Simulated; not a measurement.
# LuO6RuBa2, a composed functional: a self-consistent calculation at fixed positions

Program: an electronic-structure code (development build), plane waves with its own PAW datasets. The cell is disordered. It was generated, and needn't be a real material.

## Input

Lengths are in Å, energies in eV and positions fractional. Keys for the starting density, mixing and convergence are left out.

```yaml
crystal:
  lattice:
    - [6.866804, 0.31605, 0.579333]
    - [-1.454477, 5.534151, 0.336769]
    - [0.586554, 1.330303, 4.345117]
  atoms:
    - { symbol: Lu, position: [0.262779, 0.988713, 0.334216] }
    - { symbol: O, position: [0.23979, 0.39978, 0.968885] }
    - { symbol: O, position: [0.857718, 0.744218, 0.737305] }
    - { symbol: O, position: [0.958657, 0.112418, 0.53369] }
    - { symbol: O, position: [0.176719, 0.127977, 0.832115] }
    - { symbol: O, position: [0.96739, 0.71635, 0.043388] }
    - { symbol: O, position: [0.042243, 0.504514, 0.866643] }
    - { symbol: Ru, position: [0.448391, 0.793446, 0.841393] }
    - { symbol: Ba, position: [0.773174, 0.050833, 0.118097] }
    - { symbol: Ba, position: [0.565028, 0.395235, 0.557268] }
kpoints:
  mp_grid: { grid: [3, 4, 4], shift: [0.5, 0.0, 0.0] }
magnetization:
  spin_polarized: false
scf:
  occupations: { method: fermi_dirac }
  lower_state_search: "off"
hamiltonian:
  pseudopotentials: { kind: paw }
  xc: { exchange: b88, correlation: none }
basis:
  ecutwfc: 420
```

## Result

- Free energy: -35616.3568 eV per cell, -3561.6357 eV per atom (its zero depends on the PAW datasets)
- Energy extrapolated to zero smearing: -35616.2354 eV per cell
- Valence electrons: 97
- k-points at the start of the run: 26
- Spin: not polarised

Electrons near each atom are the smooth valence density's integral over a sphere (radii in Å: Lu 1.40, O 0.95, Ru 1.40, Ba 1.40). The spheres may overlap, only waves up to 11 Å⁻¹ are summed, and the values aren't ionic charges.

| Atom | Electrons |
|---|---|
| Lu 1 | 22.78 |
| O 2 | 5.48 |
| O 3 | 5.39 |
| O 4 | 5.48 |
| O 5 | 5.49 |
| O 6 | 5.41 |
| O 7 | 5.39 |
| Ru 8 | 14.99 |
| Ba 9 | 7.53 |
| Ba 10 | 7.49 |

Long-wave Fourier components of the smooth valence density, as its integral over the cell times exp(-iG·r), in electrons:

| h k l | d, Å | Re | Im |
|---|---|---|---|
| 1 0 0 | 6.438 | 1.68 | -21.6 |
| 0 1 0 | 5.225 | 23.1 | 8.36 |
| 1 -1 0 | 4.797 | 1.27 | -9.29 |
| 0 0 1 | 4.161 | 5.73 | 5.25 |
| 1 0 1 | 4.106 | -4.88 | -0.98 |
| 0 1 1 | 4.055 | -18.6 | -9.28 |
| 1 1 0 | 3.580 | -4.03 | -19.4 |
| 1 1 1 | 3.543 | -18.2 | 6.69 |
| 1 -1 -1 | 3.329 | 12.7 | 12.2 |
| 2 0 0 | 3.219 | -6.49 | 9.51 |
| 2 -1 0 | 3.186 | -5.61 | -2.21 |
| 1 0 -1 | 3.094 | 11.3 | 1.61 |
| 2 0 1 | 3.027 | 4.63 | 23.1 |
| 1 -1 1 | 2.986 | -22.0 | 17.7 |

This state isn't known to be the ground state.
